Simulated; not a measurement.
# Al3Y3Ge2Ni, PBE: a self-consistent calculation at fixed positions

Program: an electronic-structure code (development build), plane waves with its own PAW datasets. The cell is strained, with displaced atoms. It was generated, and needn't be a real material.

## Input

Lengths are in Å, energies in eV and positions fractional. Keys for the starting density, mixing and convergence are left out.

```yaml
crystal:
  lattice:
    - [3.497914, 6.030822, 0.126884]
    - [-3.377802, 5.961475, -0.114875]
    - [0.144626, 0.004148, 4.076775]
  atoms:
    - { symbol: Al, position: [0.210757, 0.776838, 0.526249] }
    - { symbol: Al, position: [0.758526, 0.03883, 0.544853] }
    - { symbol: Al, position: [0.032623, 0.223164, 0.441625] }
    - { symbol: "Y", position: [0.596069, 0.411196, 0.973564] }
    - { symbol: "Y", position: [0.409671, 0.011215, 0.989672] }
    - { symbol: "Y", position: [0.006719, 0.593283, 0.952865] }
    - { symbol: Ge, position: [0.350278, 0.347251, 0.510194] }
    - { symbol: Ge, position: [0.651487, 0.677739, 0.509347] }
    - { symbol: Ni, position: [0.001689, 0.993175, 0.022289], spin: 2.0 }
kpoints:
  mp_grid: { grid: [3, 3, 5], shift: [0.5, 0.0, 0.5] }
magnetization:
  spin_polarized: true
scf:
  occupations: { method: fermi_dirac, width: 0.0104 }
hamiltonian:
  pseudopotentials: { kind: paw }
  xc: pbe
basis:
  ecutwfc: 420
```

## Result

- Free energy: -27593.5253 eV per cell, -3065.9473 eV per atom (its zero depends on the PAW datasets)
- Energy extrapolated to zero smearing: -27593.5245 eV per cell
- Valence electrons: 88
- k-points at the start of the run: 23
- Spin: collinear, with every site's spin moment under 0.01 μB

Electrons near each atom are the smooth valence density's integral over a sphere (radii in Å: Al 1.40, Y 1.40, Ge 1.40, Ni 1.38). The spheres may overlap, only waves up to 11 Å⁻¹ are summed, and the values aren't ionic charges.

| Atom | Electrons |
|---|---|
| Al 1 | 2.29 |
| Al 2 | 2.28 |
| Al 3 | 2.19 |
| Y 4 | 9.05 |
| Y 5 | 9.03 |
| Y 6 | 9.04 |
| Ge 7 | 13.30 |
| Ge 8 | 13.13 |
| Ni 9 | 17.85 |

Long-wave Fourier components of the smooth valence density, as its integral over the cell times exp(-iG·r), in electrons:

| h k l | d, Å | Re | Im |
|---|---|---|---|
| 1 0 0 | 6.008 | -1.32 | -0.55 |
| 1 1 0 | 5.995 | 3.11 | 2.03 |
| 0 1 0 | 5.905 | 0.60 | 0.81 |
| 0 0 1 | 4.069 | 10.0 | 3.08 |
| 2 1 0 | 3.484 | 27.6 | 10.1 |
| 1 0 1 | 3.471 | 20.9 | -2.61 |
| 0 1 -1 | 3.449 | 20.7 | 4.00 |
| 1 -1 0 | 3.431 | 27.0 | -10.4 |
| 1 2 0 | 3.424 | 26.0 | -12.1 |
| 1 1 1 | 3.368 | 16.2 | -3.11 |
| 1 1 -1 | 3.365 | 18.9 | 3.03 |
| 1 0 -1 | 3.276 | 21.4 | 2.19 |
| 0 1 1 | 3.260 | 19.1 | -4.76 |
| 2 0 0 | 3.004 | 16.3 | -1.29 |

This state isn't known to be the ground state.
